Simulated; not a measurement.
# Eu4Zn2As4, PBE: a self-consistent calculation at fixed positions

Program: an electronic-structure code (development build), plane waves with its own PAW datasets. The cell is a known structure type with other elements put in, then strained and with its atoms displaced. It was generated, and needn't be a real material.

## Input

Lengths are in Å, energies in eV and positions fractional. Keys for the starting density, mixing and convergence are left out.

```yaml
crystal:
  lattice:
    - [4.163617, -0.003353, -0.014469]
    - [2.0882, -7.960758, 0.009965]
    - [0.025285, 0.01577, -7.326339]
  atoms:
    - { symbol: Eu, position: [0.774674, 0.593526, 0.545454] }
    - { symbol: Eu, position: [0.281863, 0.422155, 0.058821] }
    - { symbol: Eu, position: [0.504221, 0.9676, 0.18856] }
    - { symbol: Eu, position: [0.551823, 0.074054, 0.710876] }
    - { symbol: Zn, position: [0.920544, 0.204123, 0.367559] }
    - { symbol: Zn, position: [0.118707, 0.792237, 0.843747] }
    - { symbol: As, position: [0.962969, 0.120811, 0.988456] }
    - { symbol: As, position: [0.020382, 0.870845, 0.493492] }
    - { symbol: As, position: [0.662859, 0.637101, 0.904075] }
    - { symbol: As, position: [0.367596, 0.345538, 0.435084] }
kpoints:
  mp_grid: { grid: [5, 3, 3], shift: [0.5, 0.0, 0.5] }
magnetization:
  spin_polarized: false
scf:
  occupations: { method: fermi_dirac }
  lower_state_search: "off"
hamiltonian:
  pseudopotentials: { kind: paw }
  xc: pbe
basis:
  ecutwfc: 420
```

## Result

- Free energy: -61110.5085 eV per cell, -6111.0508 eV per atom (its zero depends on the PAW datasets)
- Energy extrapolated to zero smearing: -61108.8378 eV per cell
- Valence electrons: 152
- k-points at the start of the run: 23
- Spin: not polarised

Electrons near each atom are the smooth valence density's integral over a sphere (radii in Å: Eu 1.40, Zn 1.40, As 1.40). The spheres may overlap, only waves up to 11 Å⁻¹ are summed, and the values aren't ionic charges.

| Atom | Electrons |
|---|---|
| Eu 1 | 14.85 |
| Eu 2 | 14.78 |
| Eu 3 | 14.83 |
| Eu 4 | 14.88 |
| Zn 5 | 11.39 |
| Zn 6 | 11.37 |
| As 7 | 14.23 |
| As 8 | 14.17 |
| As 9 | 14.29 |
| As 10 | 14.30 |

Long-wave Fourier components of the smooth valence density, as its integral over the cell times exp(-iG·r), in electrons:

| h k l | d, Å | Re | Im |
|---|---|---|---|
| 0 1 0 | 7.959 | 11.4 | -2.84 |
| 0 0 1 | 7.326 | -1.05 | 3.32 |
| 0 1 -1 | 5.402 | 22.3 | 2.11 |
| 0 1 1 | 5.379 | -19.2 | 0.30 |
| 1 1 0 | 4.030 | -3.61 | 9.21 |
| 1 0 0 | 4.026 | 0.90 | 4.96 |
| 0 2 0 | 3.979 | 6.93 | -7.07 |
| 0 0 2 | 3.663 | 29.9 | 12.3 |
| 1 0 1 | 3.540 | -15.9 | -7.17 |
| 1 1 1 | 3.539 | 1.44 | -6.80 |
| 1 1 -1 | 3.522 | 3.51 | -12.0 |
| 1 0 -1 | 3.517 | 5.66 | -9.16 |
| 0 2 -1 | 3.503 | -14.6 | -8.85 |
| 0 2 1 | 3.491 | 30.8 | -17.2 |

This state isn't known to be the ground state.
